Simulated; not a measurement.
# BiAgCs2Br6, PBE: a self-consistent calculation at fixed positions

Program: an electronic-structure code (development build), plane waves with its own PAW datasets. The cell is strained, with displaced atoms. It was generated, and needn't be a real material.

## Input

Lengths are in Å, energies in eV and positions fractional. Keys for the starting density, mixing and convergence are left out.

```yaml
crystal:
  lattice:
    - [0.030013, 5.568437, 5.564236]
    - [5.627154, 0.013115, 5.581134]
    - [5.611807, 5.569988, 0.028462]
  atoms:
    - { symbol: Bi, position: [0.003014, 0.986802, 0.011872] }
    - { symbol: Ag, position: [0.513243, 0.521242, 0.475906] }
    - { symbol: Cs, position: [0.232224, 0.268423, 0.239369] }
    - { symbol: Cs, position: [0.744608, 0.750318, 0.745291] }
    - { symbol: Br, position: [0.256619, 0.754938, 0.247729] }
    - { symbol: Br, position: [0.260303, 0.782019, 0.688156] }
    - { symbol: Br, position: [0.743221, 0.255926, 0.766037] }
    - { symbol: Br, position: [0.742687, 0.267704, 0.234196] }
    - { symbol: Br, position: [0.252632, 0.264482, 0.714298] }
    - { symbol: Br, position: [0.745609, 0.724674, 0.247212] }
kpoints:
  mp_grid: { grid: [3, 3, 3], shift: [0.0, 0.0, 0.5] }
magnetization:
  spin_polarized: false
scf:
  occupations: { method: fermi_dirac }
  lower_state_search: "off"
hamiltonian:
  pseudopotentials: { kind: paw }
  xc: pbe
basis:
  ecutwfc: 420
```

## Result

- Free energy: -48038.5294 eV per cell, -4803.8529 eV per atom (its zero depends on the PAW datasets)
- Energy extrapolated to zero smearing: -48038.5293 eV per cell
- Valence electrons: 94
- k-points at the start of the run: 14
- Spin: not polarised

Electrons near each atom are the smooth valence density's integral over a sphere (radii in Å: Bi 1.40, Ag 1.40, Cs 1.40, Br 1.40). The spheres may overlap, only waves up to 11 Å⁻¹ are summed, and the values aren't ionic charges.

| Atom | Electrons |
|---|---|
| Bi 1 | 12.61 |
| Ag 2 | 18.05 |
| Cs 3 | 6.68 |
| Cs 4 | 6.68 |
| Br 5 | 6.13 |
| Br 6 | 6.09 |
| Br 7 | 6.09 |
| Br 8 | 6.09 |
| Br 9 | 6.06 |
| Br 10 | 6.18 |

Long-wave Fourier components of the smooth valence density, as its integral over the cell times exp(-iG·r), in electrons:

| h k l | d, Å | Re | Im |
|---|---|---|---|
| 1 1 1 | 6.465 | -5.36 | 0.89 |
| 0 1 0 | 6.445 | -6.22 | 3.16 |
| 0 0 1 | 6.421 | -6.36 | -3.97 |
| 1 0 0 | 6.419 | -5.41 | 1.21 |
| 0 1 1 | 5.604 | 26.9 | 0.42 |
| 1 0 1 | 5.563 | 26.5 | 2.92 |
| 1 1 0 | 5.558 | 26.4 | -5.59 |
| 1 2 1 | 3.963 | 25.2 | -4.09 |
| 1 1 2 | 3.953 | 25.4 | 2.14 |
| 1 -1 0 | 3.943 | 25.0 | -0.85 |
| 2 1 1 | 3.936 | 25.0 | -1.43 |
| 1 0 -1 | 3.931 | 25.2 | 0.79 |
| 0 1 -1 | 3.928 | 23.8 | -6.15 |
| 1 2 2 | 3.385 | -4.04 | 0.55 |

This state isn't known to be the ground state.
